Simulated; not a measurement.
# I2NC5H3, LDA with spin-orbit coupling: a self-consistent calculation at fixed positions

Program: an electronic-structure code (development build), plane waves with its own PAW datasets. The cell is strained, with displaced atoms. It was generated, and needn't be a real material.

## Input

Lengths are in Å, energies in eV and positions fractional. Keys for the starting density, mixing and convergence are left out.

```yaml
crystal:
  lattice:
    - [-3.305242, -0.009659, 3.007786]
    - [3.322455, 0.00466, 3.026688]
    - [0.026507, 8.22891, 3.010375]
  atoms:
    - { symbol: I, position: [0.022447, 0.028774, 0.657011] }
    - { symbol: I, position: [0.685884, 0.684329, 0.342482] }
    - { symbol: "N", position: [0.790537, 0.785988, 0.000912] }
    - { symbol: C, position: [0.741822, 0.736109, 0.866919] }
    - { symbol: C, position: [0.610198, 0.607217, 0.132001] }
    - { symbol: C, position: [0.521497, 0.5242, 0.857698] }
    - { symbol: C, position: [0.378696, 0.381175, 0.144175] }
    - { symbol: H, position: [0.496083, 0.495121, 0.748912] }
    - { symbol: H, position: [0.239929, 0.241612, 0.250514] }
    - { symbol: C, position: [0.3392, 0.339984, 0.001842] }
    - { symbol: H, position: [0.168688, 0.175169, 0.000384] }
kpoints:
  mp_grid: { grid: [4, 4, 3], shift: [0.0, 0.0, 0.0] }
magnetization:
  noncollinear: true
  spin_orbit: true
scf:
  occupations: { method: fermi_dirac, width: 0.0113 }
hamiltonian:
  pseudopotentials: { kind: paw_fr }
  xc: lda
basis:
  ecutwfc: 420
```

## Result

- Free energy: -16350.5324 eV per cell, -1486.4120 eV per atom (its zero depends on the PAW datasets)
- Energy extrapolated to zero smearing: -16350.5324 eV per cell
- Valence electrons: 62
- k-points at the start of the run: 26
- Spin: spinor wavefunctions, with every site's spin moment under 0.01 μB

Electrons near each atom are the smooth valence density's integral over a sphere (radii in Å: I 1.40, N 1.02, C 1.06, H 0.66). The spheres may overlap, only waves up to 11 Å⁻¹ are summed, and the values aren't ionic charges.

| Atom | Electrons |
|---|---|
| I 1 | 15.20 |
| I 2 | 15.20 |
| N 3 | 5.64 |
| C 4 | 4.89 |
| C 5 | 4.94 |
| C 6 | 4.94 |
| C 7 | 4.95 |
| H 8 | 0.94 |
| H 9 | 0.95 |
| C 10 | 4.89 |
| H 11 | 0.95 |

Long-wave Fourier components of the smooth valence density, as its integral over the cell times exp(-iG·r), in electrons:

| h k l | d, Å | Re | Im |
|---|---|---|---|
| 0 0 1 | 8.231 | 1.67 | -0.11 |
| 0 1 1 | 4.320 | -1.28 | 12.7 |
| 0 1 0 | 4.316 | -1.40 | 12.6 |
| 1 0 0 | 4.300 | -0.88 | 13.0 |
| 1 0 1 | 4.291 | -1.46 | 12.3 |
| 0 0 2 | 4.116 | -5.60 | -0.14 |
| 0 1 2 | 3.471 | -15.4 | -15.3 |
| 0 1 -1 | 3.465 | -15.5 | -15.1 |
| 1 0 -1 | 3.463 | -15.0 | -15.4 |
| 1 0 2 | 3.449 | -14.9 | -15.3 |
| 1 -1 0 | 3.314 | 40.0 | 0.21 |
| 1 -1 -1 | 3.079 | 1.76 | -0.18 |
| 1 -1 1 | 3.069 | 0.98 | -0.34 |
| 1 1 1 | 3.017 | -8.00 | 23.1 |

This state isn't known to be the ground state.
